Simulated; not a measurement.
# SeClCu3Si3, RPBE: a self-consistent calculation at fixed positions

Program: an electronic-structure code (development build), plane waves with its own PAW datasets. The cell is disordered. It was generated, and needn't be a real material.

## Input

Lengths are in Å, energies in eV and positions fractional. Keys for the starting density, mixing and convergence are left out.

```yaml
crystal:
  lattice:
    - [5.377955, -0.334513, -0.379924]
    - [0.033206, 5.526567, 0.40006]
    - [0.234582, -0.377724, 4.834799]
  atoms:
    - { symbol: Se, position: [0.015819, 0.948952, 0.573824] }
    - { symbol: Cl, position: [0.458262, 0.419124, 0.104244] }
    - { symbol: Cu, position: [0.19254, 0.802804, 0.077062] }
    - { symbol: Cu, position: [0.880583, 0.340563, 0.866501] }
    - { symbol: Cu, position: [0.318025, 0.545034, 0.598643] }
    - { symbol: Si, position: [0.848087, 0.53742, 0.365845] }
    - { symbol: Si, position: [0.666205, 0.803865, 0.911874] }
    - { symbol: Si, position: [0.476479, 0.07299, 0.458575] }
kpoints:
  mp_grid: { grid: [4, 3, 4], shift: [0.0, 0.0, 0.0] }
magnetization:
  spin_polarized: false
scf:
  occupations: { method: fermi_dirac, width: 0.1415 }
  lower_state_search: "off"
hamiltonian:
  pseudopotentials: { kind: paw }
  xc: rpbe
basis:
  ecutwfc: 420
```

## Result

- Free energy: -28361.4390 eV per cell, -3545.1799 eV per atom (its zero depends on the PAW datasets)
- Energy extrapolated to zero smearing: -28361.3268 eV per cell
- Valence electrons: 92
- k-points at the start of the run: 26
- Spin: not polarised

Electrons near each atom are the smooth valence density's integral over a sphere (radii in Å: Se 1.40, Cl 1.28, Cu 1.40, Si 1.40). The spheres may overlap, only waves up to 11 Å⁻¹ are summed, and the values aren't ionic charges.

| Atom | Electrons |
|---|---|
| Se 1 | 15.01 |
| Cl 2 | 6.28 |
| Cu 3 | 18.29 |
| Cu 4 | 18.23 |
| Cu 5 | 18.24 |
| Si 6 | 3.05 |
| Si 7 | 3.03 |
| Si 8 | 2.89 |

Long-wave Fourier components of the smooth valence density, as its integral over the cell times exp(-iG·r), in electrons:

| h k l | d, Å | Re | Im |
|---|---|---|---|
| 0 1 0 | 5.531 | -11.3 | 10.3 |
| 1 0 0 | 5.391 | 17.7 | -18.9 |
| 0 0 1 | 4.854 | 2.75 | 16.3 |
| 1 -1 0 | 3.984 | -10.8 | 2.07 |
| 1 1 0 | 3.748 | 39.5 | 1.69 |
| 0 1 -1 | 3.660 | -12.5 | 6.35 |
| 1 0 -1 | 3.639 | 10.5 | -2.87 |
| 0 1 1 | 3.637 | 8.57 | -11.6 |
| 1 0 1 | 3.576 | -2.36 | 15.7 |
| 1 -1 -1 | 3.092 | -10.5 | -11.7 |
| 1 -1 1 | 3.067 | -41.1 | -13.3 |
| 1 1 -1 | 2.991 | -4.64 | -22.5 |
| 1 1 1 | 2.943 | 4.34 | -14.0 |
| 0 2 0 | 2.765 | 5.29 | 22.2 |

This state isn't known to be the ground state.
